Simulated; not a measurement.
# Au2ErSi2, r2SCAN +U: a self-consistent calculation at fixed positions

Program: an electronic-structure code (development build), plane waves with its own PAW datasets. The cell matches entry 1510395 of the Crystallography Open Database, at 0.995 times its volume per atom.

## Input

Lengths are in Å, energies in eV and positions fractional. Keys for the starting density, mixing and convergence are left out.

```yaml
crystal:
  lattice:
    - [0.0, 4.237439, 0.0]
    - [4.237439, 0.0, 0.0]
    - [2.118719, 2.118719, -5.077139]
  atoms:
    - { symbol: Au, position: [0.75, 0.25, 0.5] }
    - { symbol: Au, position: [0.25, 0.75, 0.5] }
    - { symbol: Er, position: [0.0, 0.0, 0.0] }
    - { symbol: Si, position: [0.39, 0.39, 0.22] }
    - { symbol: Si, position: [0.61, 0.61, 0.78] }
kpoints:
  mp_grid: { grid: [5, 5, 4], shift: [0.0, 0.0, 0.0] }
magnetization:
  spin_polarized: false
scf:
  occupations: { method: fermi_dirac }
hamiltonian:
  pseudopotentials: { kind: paw }
  xc: r2scan
  hubbard:
    projectors: all-electron-ortho-atomic
    sites: [{ species: Er, l: f, u_eff: 4.14 }]
basis:
  ecutwfc: 500
```

## Result

- Free energy: -39703.7578 eV per cell, -7940.7516 eV per atom (its zero depends on the PAW datasets)
- Energy extrapolated to zero smearing: -39703.7242 eV per cell
- Valence electrons: 68
- k-points at the start of the run: 33
- Spin: not polarised

Electrons near each atom are the smooth valence density's integral over a sphere (radii in Å: Au 1.40, Er 1.40, Si 1.40). The spheres may overlap, only waves up to 11 Å⁻¹ are summed, and the values aren't ionic charges.

| Atom | Electrons |
|---|---|
| Au 1 | 18.07 |
| Au 2 | 18.07 |
| Er 3 | 20.01 |
| Si 4 | 3.67 |
| Si 5 | 3.67 |

Eigenvalues of the Hubbard occupation matrices (for one spin):

- Er 3 4f: 0.00 0.97 0.97 0.99 0.99 1.00 1.00

Long-wave Fourier components of the smooth valence density, as the integral over the cell of the density times exp(-iG·r), in electrons:

| h k l | d, Å | Re | Im |
|---|---|---|---|
| 0 0 1 | 5.077 | -12.2 | 0.00 |
| 0 1 0 | 3.911 | 13.9 | 0.00 |
| 0 1 1 | 3.911 | 13.9 | 0.00 |
| 1 0 0 | 3.911 | 13.9 | 0.00 |
| 1 0 1 | 3.911 | 13.9 | 0.00 |
| 1 1 1 | 2.996 | -6.74 | 0.00 |
| 1 -1 0 | 2.996 | -6.74 | 0.00 |
| 0 1 2 | 2.645 | 13.9 | 0.00 |
| 1 0 2 | 2.645 | 13.9 | 0.00 |
| 0 1 -1 | 2.645 | 13.9 | 0.00 |
| 1 0 -1 | 2.645 | 13.9 | 0.00 |
| 1 1 0 | 2.580 | 33.5 | 0.00 |
| 1 1 2 | 2.580 | 33.6 | 0.00 |
| 1 -1 1 | 2.580 | 33.5 | 0.00 |

This state isn't known to be the ground state. Spin polarisation was switched off, and a magnetic state may lie much lower.
